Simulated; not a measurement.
# OH2, r2SCAN: a self-consistent calculation at fixed positions

Program: an electronic-structure code (development build), plane waves with its own PAW datasets. The system is an isolated atom, molecule or cluster in a periodic box.

## Input

Lengths are in Å, energies in eV and positions fractional. Keys for the starting density, mixing and convergence are left out.

```yaml
crystal:
  lattice:
    - [11.169692, 0.0, 0.0]
    - [0.0, 9.826598, 0.0]
    - [0.0, 0.0, 10.404852]
  atoms:
    - { symbol: O, position: [0.487479867, 0.491122449, 0.46382812] }
    - { symbol: H, position: [0.432067701, 0.506098865, 0.53617188] }
    - { symbol: H, position: [0.567932299, 0.508877551, 0.496604151] }
kpoints:
  mp_grid: { grid: [1, 1, 1], shift: [0.0, 0.0, 0.0] }
magnetization:
  spin_polarized: true
scf:
  occupations: { method: gaussian, width: 0.0691 }
hamiltonian:
  pseudopotentials: { kind: paw }
  xc: r2scan
total_charge: 1
basis:
  ecutwfc: 500
```

## Result

- Free energy: -589.8861 eV per cell, -196.6287 eV per atom (its zero depends on the PAW datasets)
- Energy extrapolated to zero smearing: -589.8861 eV per cell
- Valence electrons: 7
- k-points at the start of the run: 1
- Spin: collinear
- Total spin moment of the cell: about 1.0 μB

Electrons near each atom are the smooth valence density's integral over a sphere (radii in Å: O 0.95, H 0.66). The spheres may overlap, only waves up to 11 Å⁻¹ are summed, and the values aren't ionic charges. The spin moments are the program's own, from other spheres that don't overlap.

| Atom | Electrons | Spin moment, μB |
|---|---|---|
| O 1 | 5.60 | 0.35 |
| H 2 | 0.95 | -0.01 |
| H 3 | 0.97 | -0.01 |

Long-wave Fourier components of the smooth valence density, as its integral over the cell times exp(-iG·r), in electrons:

| h k l | d, Å | Re | Im |
|---|---|---|---|
| 1 0 0 | 11.170 | -6.74 | -0.46 |
| 0 0 1 | 10.405 | -6.64 | -1.20 |
| 0 1 0 | 9.827 | -6.79 | -0.27 |
| 1 0 1 | 7.613 | 6.34 | 1.60 |
| 1 0 -1 | 7.613 | 6.45 | -0.74 |
| 1 1 0 | 7.378 | 6.51 | 0.71 |
| 1 -1 0 | 7.378 | 6.57 | 0.17 |
| 0 1 1 | 7.144 | 6.36 | 1.42 |
| 0 1 -1 | 7.144 | 6.54 | -0.91 |
| 1 1 1 | 6.018 | -6.04 | -1.79 |
| 1 1 -1 | 6.018 | -6.32 | 0.46 |
| 1 -1 1 | 6.018 | -6.27 | -1.31 |
| 1 -1 -1 | 6.018 | -6.21 | 0.98 |
| 2 0 0 | 5.585 | 6.01 | 0.84 |

This state isn't known to be the ground state.
